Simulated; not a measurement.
# B4Os6Lu2, r2SCAN: a self-consistent calculation at fixed positions

Program: an electronic-structure code (development build), plane waves with its own PAW datasets. The cell is a slab in vacuum. It was generated, and needn't be a real material.

## Input

Lengths are in Å, energies in eV and positions fractional. Keys for the starting density, mixing and convergence are left out.

```yaml
crystal:
  lattice:
    - [2.97385, 0.0, 0.0]
    - [-0.05922, 5.344797, 0.0]
    - [0.0, 0.0, 16.765297]
  atoms:
    - { symbol: B, position: [0.9674, 0.411825, 0.044642] }
    - { symbol: B, position: [0.996043, 0.907746, 0.321373] }
    - { symbol: B, position: [0.991081, 0.909013, 0.130522] }
    - { symbol: B, position: [0.956245, 0.403103, 0.416643] }
    - { symbol: Os, position: [0.543451, 0.178494, 0.087014] }
    - { symbol: Os, position: [0.469592, 0.65733, 0.371235] }
    - { symbol: Os, position: [0.509646, 0.663049, 0.089698] }
    - { symbol: Os, position: [0.46715, 0.181811, 0.371907] }
    - { symbol: Os, position: [0.503162, 0.923246, 0.228228] }
    - { symbol: Os, position: [0.448235, 0.428937, 0.5064] }
    - { symbol: Lu, position: [0.006373, 0.406501, 0.224144] }
    - { symbol: Lu, position: [0.947174, 0.904273, 0.510413] }
kpoints:
  mp_grid: { grid: [6, 4, 1], shift: [0.5, 0.5, 0.0] }
magnetization:
  spin_polarized: false
scf:
  occupations: { method: fermi_dirac }
hamiltonian:
  pseudopotentials: { kind: paw }
  xc: r2scan
basis:
  ecutwfc: 500
```

## Result

- Free energy: -98497.1526 eV per cell, -8208.0961 eV per atom (its zero depends on the PAW datasets)
- Energy extrapolated to zero smearing: -98497.0188 eV per cell
- Valence electrons: 158
- k-points at the start of the run: 12
- Spin: not polarised

Electrons near each atom are the smooth valence density's integral over a sphere (radii in Å: B 1.15, Os 1.40, Lu 1.40). The spheres may overlap, only waves up to 11 Å⁻¹ are summed, and the values aren't ionic charges.

| Atom | Electrons |
|---|---|
| B 1 | 3.31 |
| B 2 | 3.38 |
| B 3 | 3.49 |
| B 4 | 3.79 |
| Os 5 | 15.39 |
| Os 6 | 15.45 |
| Os 7 | 15.35 |
| Os 8 | 15.49 |
| Os 9 | 15.32 |
| Os 10 | 15.06 |
| Lu 11 | 23.05 |
| Lu 12 | 22.95 |

Long-wave Fourier components of the smooth valence density, as its integral over the cell times exp(-iG·r), in electrons:

| h k l | d, Å | Re | Im |
|---|---|---|---|
| 0 0 1 | 16.765 | -28.1 | -83.8 |
| 0 0 2 | 8.383 | 15.1 | -12.3 |
| 0 0 3 | 5.588 | -30.9 | -12.1 |
| 0 1 0 | 5.345 | -3.41 | -1.01 |
| 0 1 1 | 5.092 | -12.6 | -0.01 |
| 0 1 -1 | 5.092 | -0.44 | -14.3 |
| 0 1 2 | 4.507 | 8.07 | 8.56 |
| 0 1 -2 | 4.507 | 7.73 | 8.91 |
| 0 0 4 | 4.191 | 17.0 | -11.0 |
| 0 1 3 | 3.863 | -2.96 | -3.84 |
| 0 1 -3 | 3.863 | -4.20 | -5.03 |
| 0 0 5 | 3.353 | -14.6 | -4.14 |
| 0 1 4 | 3.298 | 7.63 | -5.86 |
| 0 1 -4 | 3.298 | -3.83 | 8.58 |

This state isn't known to be the ground state.
